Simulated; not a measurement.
# Pd6Zn4As2, BLYP: a self-consistent calculation at fixed positions

Program: an electronic-structure code (development build), plane waves with its own PAW datasets. The cell is a known structure type with other elements put in, at an estimated volume. It was generated, and needn't be a real material.

## Input

Lengths are in Å, energies in eV and positions fractional. Keys for the starting density, mixing and convergence are left out.

```yaml
crystal:
  lattice:
    - [5.28554, 3.058454, 0.0]
    - [5.28554, -3.058454, 0.0]
    - [0.0, 0.0, -5.178108]
  atoms:
    - { symbol: Pd, position: [0.946, 0.054, 0.979] }
    - { symbol: Pd, position: [0.054, 0.946, 0.479] }
    - { symbol: Zn, position: [0.6565, 0.9843, 0.693] }
    - { symbol: Zn, position: [0.3435, 0.0157, 0.193] }
    - { symbol: Zn, position: [0.0157, 0.3435, 0.693] }
    - { symbol: Zn, position: [0.9843, 0.6565, 0.193] }
    - { symbol: As, position: [0.291, 0.709, 0.795] }
    - { symbol: As, position: [0.709, 0.291, 0.295] }
    - { symbol: Pd, position: [0.4223, 0.3339, 0.0] }
    - { symbol: Pd, position: [0.5777, 0.6661, 0.5] }
    - { symbol: Pd, position: [0.6661, 0.5777, 0.0] }
    - { symbol: Pd, position: [0.3339, 0.4223, 0.5] }
kpoints:
  mp_grid: { grid: [4, 4, 4], shift: [0.5, 0.5, 0.5] }
magnetization:
  spin_polarized: false
scf:
  occupations: { method: fermi_dirac, width: 0.0139 }
  lower_state_search: "off"
hamiltonian:
  pseudopotentials: { kind: paw }
  xc: blyp
basis:
  ecutwfc: 420
```

## Result

- Free energy: -64968.4848 eV per cell, -5414.0404 eV per atom (its zero depends on the PAW datasets)
- Energy extrapolated to zero smearing: -64968.4829 eV per cell
- Valence electrons: 186
- k-points at the start of the run: 12
- Spin: not polarised

Electrons near each atom are the smooth valence density's integral over a sphere (radii in Å: Pd 1.40, Zn 1.40, As 1.40). The spheres may overlap, only waves up to 11 Å⁻¹ are summed, and the values aren't ionic charges.

| Atom | Electrons |
|---|---|
| Pd 1 | 18.01 |
| Pd 2 | 18.01 |
| Zn 3 | 11.56 |
| Zn 4 | 11.56 |
| Zn 5 | 11.56 |
| Zn 6 | 11.56 |
| As 7 | 15.49 |
| As 8 | 15.49 |
| Pd 9 | 17.99 |
| Pd 10 | 17.99 |
| Pd 11 | 17.99 |
| Pd 12 | 17.99 |

Long-wave Fourier components of the smooth valence density, as its integral over the cell times exp(-iG·r), in electrons:

| h k l | d, Å | Re | Im |
|---|---|---|---|
| 0 1 0 | 5.294 | -11.1 | 0.00 |
| 1 0 0 | 5.294 | -11.1 | 0.00 |
| 1 1 0 | 5.285 | 32.5 | 0.00 |
| 0 1 1 | 3.702 | -6.95 | -8.54 |
| 0 1 -1 | 3.702 | 6.95 | -8.54 |
| 1 0 1 | 3.702 | 6.95 | 8.54 |
| 1 0 -1 | 3.702 | -6.95 | 8.54 |
| 1 -1 0 | 3.058 | 24.9 | 0.00 |
| 1 2 0 | 3.053 | 30.3 | 0.00 |
| 2 1 0 | 3.053 | 30.3 | 0.00 |
| 0 2 0 | 2.647 | 11.0 | 0.00 |
| 2 0 0 | 2.647 | 11.0 | 0.00 |
| 2 2 0 | 2.643 | -8.44 | 0.00 |
| 1 -1 1 | 2.633 | -36.3 | -16.1 |

This state isn't known to be the ground state.
